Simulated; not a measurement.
# Os2B4, r2SCAN: a self-consistent calculation at fixed positions

Program: an electronic-structure code (development build), plane waves with its own PAW datasets. The cell is strained, with displaced atoms. It was generated, and needn't be a real material.

## Input

Lengths are in Å, energies in eV and positions fractional. Keys for the starting density, mixing and convergence are left out.

```yaml
crystal:
  lattice:
    - [4.940863, 0.063698, 0.025724]
    - [0.039057, 2.826536, 0.020413]
    - [0.022385, 0.028971, 4.190659]
  atoms:
    - { symbol: Os, position: [0.011472, 0.000644, 0.145424] }
    - { symbol: Os, position: [0.501947, 0.506349, 0.848545] }
    - { symbol: B, position: [0.813314, 0.994781, 0.640727] }
    - { symbol: B, position: [0.190779, 0.004375, 0.625767] }
    - { symbol: B, position: [0.30546, 0.49303, 0.364647] }
    - { symbol: B, position: [0.683716, 0.519946, 0.354299] }
kpoints:
  mp_grid: { grid: [4, 6, 4], shift: [0.5, 0.0, 0.5] }
magnetization:
  spin_polarized: false
scf:
  occupations: { method: fermi_dirac }
  lower_state_search: "off"
hamiltonian:
  pseudopotentials: { kind: paw }
  xc: r2scan
basis:
  ecutwfc: 500
```

## Result

- Free energy: -23422.2453 eV per cell, -3903.7075 eV per atom (its zero depends on the PAW datasets)
- Energy extrapolated to zero smearing: -23422.2251 eV per cell
- Valence electrons: 44
- k-points at the start of the run: 48
- Spin: not polarised

Electrons near each atom are the smooth valence density's integral over a sphere (radii in Å: Os 1.40, B 1.15). The spheres may overlap, only waves up to 11 Å⁻¹ are summed, and the values aren't ionic charges.

| Atom | Electrons |
|---|---|
| Os 1 | 15.20 |
| Os 2 | 15.19 |
| B 3 | 3.12 |
| B 4 | 3.23 |
| B 5 | 3.26 |
| B 6 | 3.09 |

Long-wave Fourier components of the smooth valence density, as the integral over the cell of the density times exp(-iG·r), in electrons:

| h k l | d, Å | Re | Im |
|---|---|---|---|
| 1 0 0 | 4.939 | -0.02 | -0.85 |
| 0 0 1 | 4.190 | 8.83 | 0.15 |
| 1 0 1 | 3.212 | -0.48 | -14.0 |
| 1 0 -1 | 3.179 | 0.94 | 13.6 |
| 0 1 0 | 2.826 | 0.02 | 0.42 |
| 1 1 0 | 2.481 | 15.6 | -0.94 |
| 2 0 0 | 2.470 | 11.6 | -1.29 |
| 1 -1 0 | 2.425 | 15.5 | -0.23 |
| 0 1 1 | 2.358 | -0.05 | -8.19 |
| 0 1 -1 | 2.328 | 0.33 | 8.27 |
| 1 1 1 | 2.151 | 6.13 | -0.25 |
| 2 0 1 | 2.137 | 7.29 | -0.36 |
| 1 1 -1 | 2.119 | 6.25 | -0.58 |
| 2 0 -1 | 2.118 | 8.40 | -0.75 |

This state isn't known to be the ground state.
